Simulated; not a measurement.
# Al2LuGe2, HSE06: a self-consistent calculation at fixed positions

Program: an electronic-structure code (development build), plane waves with its own PAW datasets. The cell matches entry 1537026 of the Crystallography Open Database, at 1.035 times its volume per atom.

## Input

Lengths are in Å, energies in eV and positions fractional. Keys for the starting density, mixing and convergence are left out.

```yaml
crystal:
  lattice:
    - [4.207819, 0.0, 0.0]
    - [-2.103909, 3.644082, 0.0]
    - [0.0, 0.0, 6.691039]
  atoms:
    - { symbol: Al, position: [0.3333, 0.6667, 0.6415] }
    - { symbol: Al, position: [0.6667, 0.3333, 0.3585] }
    - { symbol: Lu, position: [0.0, 0.0, 0.0] }
    - { symbol: Ge, position: [0.3333, 0.6667, 0.25137] }
    - { symbol: Ge, position: [0.6667, 0.3333, 0.74863] }
kpoints:
  mp_grid: { grid: [3, 3, 2], shift: [0, 0, 0] }
magnetization:
  spin_polarized: false
scf:
  occupations: { method: fermi_dirac }
hamiltonian:
  pseudopotentials: { kind: paw }
  xc: hse06
basis:
  ecutwfc: 420
```

## Result

The hybrid ran on the mesh above. Its free energy and density were then corrected to a 5×5×3 mesh, by adding the change that a PBE run showed between the two meshes.

- Free energy: -24401.6444 eV per cell, -4880.3289 eV per atom (its zero depends on the PAW datasets)
- Valence electrons: 59
- k-points at the start of the run: 8
- Spin: not polarised

Electrons near each atom are the smooth valence density's integral over a sphere (radii in Å: Al 1.40, Lu 1.40, Ge 1.40). The spheres may overlap, only waves up to 11 Å⁻¹ are summed, and the values aren't ionic charges.

| Atom | Electrons |
|---|---|
| Al 1 | 2.18 |
| Al 2 | 2.18 |
| Lu 3 | 22.76 |
| Ge 4 | 13.28 |
| Ge 5 | 13.28 |

Long-wave Fourier components of the smooth valence density, as its integral over the cell times exp(-iG·r), in electrons:

| h k l | d, Å | Re | Im |
|---|---|---|---|
| 0 0 1 | 6.691 | 19.8 | 0.00 |
| 0 1 0 | 3.644 | 7.25 | 0.00 |
| 1 0 0 | 3.644 | 7.25 | 0.00 |
| 1 -1 0 | 3.644 | 7.23 | 0.00 |
| 0 0 2 | 3.345 | -2.85 | 0.00 |
| 0 1 1 | 3.200 | 34.9 | 0.00 |
| 0 1 -1 | 3.200 | 1.56 | 0.00 |
| 1 0 1 | 3.200 | 1.56 | 0.00 |
| 1 0 -1 | 3.200 | 34.9 | 0.00 |
| 1 -1 1 | 3.200 | 34.9 | 0.00 |
| 1 -1 -1 | 3.200 | 1.56 | 0.00 |
| 0 1 2 | 2.464 | 23.5 | 0.00 |
| 0 1 -2 | 2.464 | 23.8 | 0.00 |
| 1 0 2 | 2.464 | 23.8 | 0.00 |

This state isn't known to be the ground state.
